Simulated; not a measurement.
# Sr, r2SCAN: a self-consistent calculation at fixed positions

Program: an electronic-structure code (development build), plane waves with its own PAW datasets. The system is an isolated atom, molecule or cluster in a periodic box.

## Input

Lengths are in Å, energies in eV and positions fractional. Keys for the starting density, mixing and convergence are left out.

```yaml
crystal:
  lattice:
    - [8.133216, 0.0, 0.0]
    - [0.0, 8.133216, 0.0]
    - [0.0, 0.0, 8.133216]
  atoms:
    - { symbol: Sr, position: [0.5, 0.5, 0.5], spin: 2.0 }
kpoints:
  mp_grid: { grid: [1, 1, 1], shift: [0.0, 0.0, 0.0] }
magnetization:
  spin_polarized: true
scf:
  occupations: { method: fermi_dirac }
hamiltonian:
  pseudopotentials: { kind: paw }
  xc: r2scan
basis:
  ecutwfc: 500
```

## Result

- Free energy: -3553.7257 eV per cell, -3553.7257 eV per atom (its zero depends on the PAW datasets)
- Energy extrapolated to zero smearing: -3553.7257 eV per cell
- Valence electrons: 10
- k-points at the start of the run: 1
- Spin: collinear, with every site's spin moment under 0.01 μB

Electrons near each atom are the smooth valence density's integral over a sphere (radii in Å: Sr 1.40). The spheres may overlap, only waves up to 11 Å⁻¹ are summed, and the values aren't ionic charges.

| Atom | Electrons |
|---|---|
| Sr 1 | 7.84 |

Long-wave Fourier components of the smooth valence density, as its integral over the cell times exp(-iG·r), in electrons:

| h k l | d, Å | Re | Im |
|---|---|---|---|
| 0 0 1 | 8.133 | -8.40 | 0.00 |
| 0 1 0 | 8.133 | -8.40 | 0.00 |
| 1 0 0 | 8.133 | -8.40 | 0.00 |
| 0 1 1 | 5.751 | 7.36 | 0.00 |
| 0 1 -1 | 5.751 | 7.36 | 0.00 |
| 1 0 1 | 5.751 | 7.36 | 0.00 |
| 1 0 -1 | 5.751 | 7.36 | 0.00 |
| 1 1 0 | 5.751 | 7.36 | 0.00 |
| 1 -1 0 | 5.751 | 7.36 | 0.00 |
| 1 1 1 | 4.696 | -6.61 | 0.00 |
| 1 1 -1 | 4.696 | -6.61 | 0.00 |
| 1 -1 1 | 4.696 | -6.61 | 0.00 |
| 1 -1 -1 | 4.696 | -6.61 | 0.00 |
| 0 0 2 | 4.067 | 6.05 | 0.00 |

This state isn't known to be the ground state.
